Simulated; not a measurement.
# Se4Ti2, PBE: a self-consistent calculation at fixed positions

Program: an electronic-structure code (development build), plane waves with its own PAW datasets. The cell is a known structure type with other elements put in, at an estimated volume. It was generated, and needn't be a real material.

## Input

Lengths are in Å, energies in eV and positions fractional. Keys for the starting density, mixing and convergence are left out.

```yaml
crystal:
  lattice:
    - [0.0, 4.029453, 4.029453]
    - [4.029453, 0.0, 4.029453]
    - [4.029453, 4.029453, 0.0]
  atoms:
    - { symbol: Se, position: [0.625, 0.625, 0.625] }
    - { symbol: Se, position: [0.125, 0.625, 0.625] }
    - { symbol: Se, position: [0.625, 0.625, 0.125] }
    - { symbol: Se, position: [0.625, 0.125, 0.625] }
    - { symbol: Ti, position: [0.0, 0.0, 0.0] }
    - { symbol: Ti, position: [0.25, 0.25, 0.25] }
kpoints:
  mp_grid: { grid: [4, 4, 4], shift: [0.0, 0.0, 0.0] }
magnetization:
  spin_polarized: false
scf:
  occupations: { method: fermi_dirac }
  lower_state_search: "off"
hamiltonian:
  pseudopotentials: { kind: paw }
  xc: pbe
basis:
  ecutwfc: 420
```

## Result

- Free energy: -26871.6223 eV per cell, -4478.6037 eV per atom (its zero depends on the PAW datasets)
- Energy extrapolated to zero smearing: -26871.4524 eV per cell
- Valence electrons: 88
- k-points at the start of the run: 8
- Spin: not polarised

Electrons near each atom are the smooth valence density's integral over a sphere (radii in Å: Se 1.40, Ti 1.40). The spheres may overlap, only waves up to 11 Å⁻¹ are summed, and the values aren't ionic charges.

| Atom | Electrons |
|---|---|
| Se 1 | 14.81 |
| Se 2 | 14.81 |
| Se 3 | 14.81 |
| Se 4 | 14.81 |
| Ti 5 | 10.35 |
| Ti 6 | 10.35 |

Long-wave Fourier components of the smooth valence density, as its integral over the cell times exp(-iG·r), in electrons:

| h k l | d, Å | Re | Im |
|---|---|---|---|
| 0 0 1 | 4.653 | -9.49 | 9.49 |
| 0 1 0 | 4.653 | -9.49 | 9.49 |
| 1 0 0 | 4.653 | -9.49 | 9.49 |
| 1 1 1 | 4.653 | -9.49 | -9.49 |
| 0 1 -1 | 2.849 | 13.7 | 0.00 |
| 1 0 -1 | 2.849 | 13.7 | 0.00 |
| 1 1 2 | 2.849 | 13.7 | 0.00 |
| 1 2 1 | 2.849 | 13.7 | 0.00 |
| 1 -1 0 | 2.849 | 13.7 | 0.00 |
| 2 1 1 | 2.849 | 13.7 | 0.00 |
| 0 1 2 | 2.430 | 19.1 | 19.1 |
| 0 2 1 | 2.430 | 19.1 | 19.1 |
| 1 0 2 | 2.430 | 19.1 | 19.1 |
| 1 1 -1 | 2.430 | 19.1 | -19.1 |

This state isn't known to be the ground state.
